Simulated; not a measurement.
# Cu2La2S2O2, PBE with spin-orbit coupling: a self-consistent calculation at fixed positions

Program: an electronic-structure code (development build), plane waves with its own PAW datasets. The cell is a known structure type with other elements put in, then strained and with its atoms displaced. It was generated, and needn't be a real material.

## Input

Lengths are in Å, energies in eV and positions fractional. Keys for the starting density, mixing and convergence are left out.

```yaml
crystal:
  lattice:
    - [4.081592, 0.091195, 0.005594]
    - [0.091195, 3.949936, -0.171256]
    - [0.012101, -0.370441, 8.844565]
  atoms:
    - { symbol: Cu, position: [0.235493, 0.746858, 0.505419], spin: 1, spin_axis: [0.00137, -0.04185, 0.99912] }
    - { symbol: Cu, position: [0.738423, 0.247595, 0.500267], spin: 1, spin_axis: [0.00137, -0.04185, 0.99912] }
    - { symbol: La, position: [0.262435, 0.258865, 0.139902] }
    - { symbol: La, position: [0.760478, 0.758487, 0.856058] }
    - { symbol: S, position: [0.238519, 0.266378, 0.668778] }
    - { symbol: S, position: [0.747065, 0.743637, 0.328351] }
    - { symbol: O, position: [0.235406, 0.756457, 0.010761] }
    - { symbol: O, position: [0.746779, 0.250897, 0.997647] }
kpoints:
  mp_grid: { grid: [5, 5, 2], shift: [0.5, 0.0, 0.0] }
magnetization:
  noncollinear: true
  spin_orbit: true
scf:
  occupations: { method: fermi_dirac, width: 0.0171 }
hamiltonian:
  pseudopotentials: { kind: paw_fr }
  xc: pbe
basis:
  ecutwfc: 420
```

## Result

- Free energy: -28711.8390 eV per cell, -3588.9799 eV per atom (its zero depends on the PAW datasets)
- Energy extrapolated to zero smearing: -28711.8390 eV per cell
- Valence electrons: 84
- k-points at the start of the run: 50
- Spin: spinor wavefunctions, with every site's spin moment under 0.01 μB

Electrons near each atom are the smooth valence density's integral over a sphere (radii in Å: Cu 1.40, La 1.40, S 1.32, O 0.95). The spheres may overlap, only waves up to 11 Å⁻¹ are summed, and the values aren't ionic charges.

| Atom | Electrons |
|---|---|
| Cu 1 | 18.39 |
| Cu 2 | 18.39 |
| La 3 | 8.33 |
| La 4 | 8.30 |
| S 5 | 5.38 |
| S 6 | 5.35 |
| O 7 | 5.73 |
| O 8 | 5.73 |

Long-wave Fourier components of the smooth valence density, as the integral over the cell of the density times exp(-iG·r), in electrons:

| h k l | d, Å | Re | Im |
|---|---|---|---|
| 0 0 1 | 8.820 | -18.2 | 0.43 |
| 0 0 2 | 4.410 | 36.7 | -1.92 |
| 1 0 0 | 4.078 | 0.81 | 0.06 |
| 0 1 0 | 3.936 | -0.49 | 0.01 |
| 0 1 -1 | 3.714 | 2.83 | -0.32 |
| 1 0 1 | 3.710 | -2.22 | 0.84 |
| 1 0 -1 | 3.694 | 2.07 | -0.99 |
| 0 1 1 | 3.486 | -1.69 | 0.14 |
| 0 1 -2 | 3.069 | 11.4 | -0.96 |
| 1 0 2 | 3.003 | -13.5 | 0.05 |
| 1 0 -2 | 2.986 | 14.4 | -0.37 |
| 0 0 3 | 2.940 | -21.8 | 0.72 |
| 1 1 0 | 2.899 | 24.9 | 4.05 |
| 0 1 2 | 2.820 | -9.01 | 0.18 |

This state isn't known to be the ground state.
